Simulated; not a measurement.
# Cs2B2H8, LDA with spin-orbit coupling: a self-consistent calculation at fixed positions

Program: an electronic-structure code (development build), plane waves with its own PAW datasets. The cell is a known structure type with other elements put in, at an estimated volume. It was generated, and needn't be a real material.

## Input

Lengths are in Å, energies in eV and positions fractional. Keys for the starting density, mixing and convergence are left out.

```yaml
crystal:
  lattice:
    - [0.0, 5.057337, 0.0]
    - [5.057337, 0.0, 0.0]
    - [2.528669, 2.528669, -3.948364]
  atoms:
    - { symbol: Cs, position: [0.2329, 0.2329, 0.5342] }
    - { symbol: Cs, position: [0.7671, 0.7671, 0.4658] }
    - { symbol: B, position: [0.5, 0.0, 0.0] }
    - { symbol: B, position: [0.0, 0.5, 0.0] }
    - { symbol: H, position: [0.4551, 0.2043, 0.8406] }
    - { symbol: H, position: [0.7957, 0.2957, 0.1594] }
    - { symbol: H, position: [0.7043, 0.9551, 0.8406] }
    - { symbol: H, position: [0.0449, 0.5449, 0.1594] }
    - { symbol: H, position: [0.5449, 0.0449, 0.1594] }
    - { symbol: H, position: [0.2043, 0.4551, 0.8406] }
    - { symbol: H, position: [0.2957, 0.7957, 0.1594] }
    - { symbol: H, position: [0.9551, 0.7043, 0.8406] }
kpoints:
  mp_grid: { grid: [4, 4, 5], shift: [0.0, 0.0, 0.0] }
magnetization:
  noncollinear: true
  spin_orbit: true
scf:
  occupations: { method: fermi_dirac }
hamiltonian:
  pseudopotentials: { kind: paw_fr }
  xc: lda
basis:
  ecutwfc: 420
```

## Result

- Free energy: -11442.3506 eV per cell, -953.5292 eV per atom (its zero depends on the PAW datasets)
- Energy extrapolated to zero smearing: -11442.3506 eV per cell
- Valence electrons: 32
- k-points at the start of the run: 27
- Spin: spinor wavefunctions, with every site's spin moment under 0.01 μB

Electrons near each atom are the smooth valence density's integral over a sphere (radii in Å: Cs 1.40, B 1.15, H 0.66). The spheres may overlap, only waves up to 11 Å⁻¹ are summed, and the values aren't ionic charges.

| Atom | Electrons |
|---|---|
| Cs 1 | 6.83 |
| Cs 2 | 6.83 |
| B 3 | 4.27 |
| B 4 | 4.27 |
| H 5 | 0.89 |
| H 6 | 0.89 |
| H 7 | 0.89 |
| H 8 | 0.89 |
| H 9 | 0.89 |
| H 10 | 0.89 |
| H 11 | 0.89 |
| H 12 | 0.89 |

Long-wave Fourier components of the smooth valence density, as its integral over the cell times exp(-iG·r), in electrons:

| h k l | d, Å | Re | Im |
|---|---|---|---|
| 0 1 0 | 4.259 | 1.08 | 0.00 |
| 0 1 1 | 4.259 | 1.08 | 0.00 |
| 1 0 0 | 4.259 | 1.08 | 0.00 |
| 1 0 1 | 4.259 | 1.08 | 0.00 |
| 0 0 1 | 3.948 | -1.31 | 0.00 |
| 1 -1 0 | 3.576 | 1.11 | 0.00 |
| 1 1 1 | 3.576 | 1.11 | 0.00 |
| 1 1 0 | 2.651 | -8.29 | 2.16 |
| 1 1 2 | 2.651 | -8.29 | -2.16 |
| 1 -1 1 | 2.651 | -8.29 | 2.16 |
| 1 -1 -1 | 2.651 | -8.29 | -2.16 |
| 0 2 1 | 2.529 | 6.31 | 0.00 |
| 2 0 1 | 2.529 | 6.31 | 0.00 |
| 0 1 -1 | 2.335 | -0.91 | 0.00 |

This state isn't known to be the ground state.
